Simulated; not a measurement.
# RhFe3N, r2SCAN0: a self-consistent calculation at fixed positions

Program: an electronic-structure code (development build), plane waves with its own PAW datasets. The cell is a known structure type with other elements put in, at an estimated volume. It was generated, and needn't be a real material.

## Input

Lengths are in Å, energies in eV and positions fractional. Keys for the starting density, mixing and convergence are left out.

```yaml
crystal:
  lattice:
    - [3.79131, 0.0, 0.0]
    - [0.0, 3.79131, 0.0]
    - [0.0, 0.0, 3.79131]
  atoms:
    - { symbol: Rh, position: [0.0, 0.0, 0.0], spin: 1.0 }
    - { symbol: Fe, position: [0.0, 0.5, 0.5], spin: 4.0 }
    - { symbol: Fe, position: [0.5, 0.0, 0.5], spin: 4.0 }
    - { symbol: Fe, position: [0.5, 0.5, 0.0], spin: 4.0 }
    - { symbol: "N", position: [0.5, 0.5, 0.5], spin: 0.0 }
kpoints:
  mp_grid: { grid: [5, 5, 5], shift: [0, 0, 0] }
magnetization:
  spin_polarized: true
scf:
  occupations: { method: gaussian, width: 0.0554 }
hamiltonian:
  pseudopotentials: { kind: paw }
  xc: r2scan0
basis:
  ecutwfc: 500
```

## Result

- Free energy: -20250.1892 eV per cell, -4050.0378 eV per atom (its zero depends on the PAW datasets)
- Energy extrapolated to zero smearing: -20250.1890 eV per cell
- Valence electrons: 70
- k-points at the start of the run: 10
- Spin: collinear
- Total spin moment of the cell: about 10.0 μB

Electrons near each atom are the smooth valence density's integral over a sphere (radii in Å: Rh 1.40, Fe 1.40, N 1.02). The spheres may overlap, only waves up to 11 Å⁻¹ are summed, and the values aren't ionic charges. The spin moments are the program's own, from other spheres that don't overlap.

| Atom | Electrons | Spin moment, μB |
|---|---|---|
| Rh 1 | 16.55 | 0.89 |
| Fe 2 | 16.26 | 3.09 |
| Fe 3 | 16.26 | 3.09 |
| Fe 4 | 16.30 | 2.88 |
| N 5 | 5.39 | -0.02 |

Long-wave Fourier components of the smooth valence density, as its integral over the cell times exp(-iG·r), in electrons:

| h k l | d, Å | Re | Im |
|---|---|---|---|
| 0 0 1 | 3.791 | -3.88 | 0.00 |
| 0 1 0 | 3.791 | -3.91 | 0.00 |
| 1 0 0 | 3.791 | -3.91 | 0.00 |
| 0 1 1 | 2.681 | 2.14 | 0.00 |
| 0 1 -1 | 2.681 | 2.14 | 0.00 |
| 1 0 1 | 2.681 | 2.14 | 0.00 |
| 1 0 -1 | 2.681 | 2.14 | 0.00 |
| 1 1 0 | 2.681 | 2.19 | 0.00 |
| 1 -1 0 | 2.681 | 2.26 | 0.00 |
| 1 1 1 | 2.189 | 32.4 | 0.00 |
| 1 1 -1 | 2.189 | 32.4 | 0.00 |
| 1 -1 1 | 2.189 | 32.5 | 0.00 |
| 1 -1 -1 | 2.189 | 32.5 | 0.00 |
| 0 0 2 | 1.896 | 31.8 | 0.00 |

This state isn't known to be the ground state. A hybrid can settle in a wrong state on a partly filled d or f shell, so these values are doubtful.
